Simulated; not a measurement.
# Li2Ge2Cu3, PBE: a self-consistent calculation at fixed positions

Program: an electronic-structure code (development build), plane waves with its own PAW datasets. The cell is a crystal's, with a point defect. It was generated, and needn't be a real material.

## Input

Lengths are in Å, energies in eV and positions fractional. Keys for the starting density, mixing and convergence are left out.

```yaml
crystal:
  lattice:
    - [-5.83303, 2.984844, 2.981307]
    - [2.919044, 0.014664, 2.9717]
    - [2.903457, 2.928475, 0.030251]
  atoms:
    - { symbol: Li, position: [0.293885, 0.729719, 0.804867] }
    - { symbol: Li, position: [0.764782, 0.303249, 0.207088] }
    - { symbol: Ge, position: [0.007472, 0.072913, 0.954255] }
    - { symbol: Ge, position: [0.508113, 0.550779, 0.424909] }
    - { symbol: Cu, position: [0.655916, 0.832353, 0.830866] }
    - { symbol: Cu, position: [0.396491, 0.151415, 0.065768] }
    - { symbol: Cu, position: [0.880235, 0.649403, 0.640944] }
kpoints:
  mp_grid: { grid: [3, 5, 5], shift: [0.0, 0.5, 0.5] }
magnetization:
  spin_polarized: false
scf:
  occupations: { method: gaussian, width: 0.0108 }
  lower_state_search: "off"
hamiltonian:
  pseudopotentials: { kind: paw }
  xc: pbe
basis:
  ecutwfc: 420
```

## Result

- Free energy: -28875.0581 eV per cell, -4125.0083 eV per atom (its zero depends on the PAW datasets)
- Energy extrapolated to zero smearing: -28875.0579 eV per cell
- Valence electrons: 91
- k-points at the start of the run: 38
- Spin: not polarised

Electrons near each atom are the smooth valence density's integral over a sphere (radii in Å: Li 1.40, Ge 1.40, Cu 1.40). The spheres may overlap, only waves up to 11 Å⁻¹ are summed, and the values aren't ionic charges.

| Atom | Electrons |
|---|---|
| Li 1 | 2.99 |
| Li 2 | 3.34 |
| Ge 3 | 12.93 |
| Ge 4 | 13.15 |
| Cu 5 | 18.78 |
| Cu 6 | 18.68 |
| Cu 7 | 18.73 |

Long-wave Fourier components of the smooth valence density, as its integral over the cell times exp(-iG·r), in electrons:

| h k l | d, Å | Re | Im |
|---|---|---|---|
| 1 0 0 | 6.835 | -11.6 | 16.4 |
| 0 1 0 | 3.558 | 5.97 | 12.2 |
| 1 -1 -1 | 3.524 | 9.22 | -1.67 |
| 0 0 1 | 3.520 | 13.9 | 17.5 |
| 2 0 0 | 3.417 | 16.2 | 15.3 |
| 0 1 1 | 3.409 | 7.76 | -16.4 |
| 1 -1 0 | 3.387 | 24.7 | -9.64 |
| 1 0 -1 | 3.363 | 15.3 | -22.9 |
| 1 1 0 | 2.966 | -21.7 | -3.29 |
| 1 0 1 | 2.938 | -21.4 | 2.78 |
| 2 -1 -1 | 2.914 | -13.2 | 13.0 |
| 1 1 1 | 2.728 | -9.27 | -18.8 |
| 2 -1 0 | 2.691 | -10.8 | 1.00 |
| 2 0 -1 | 2.683 | -5.15 | 4.32 |

This state isn't known to be the ground state.
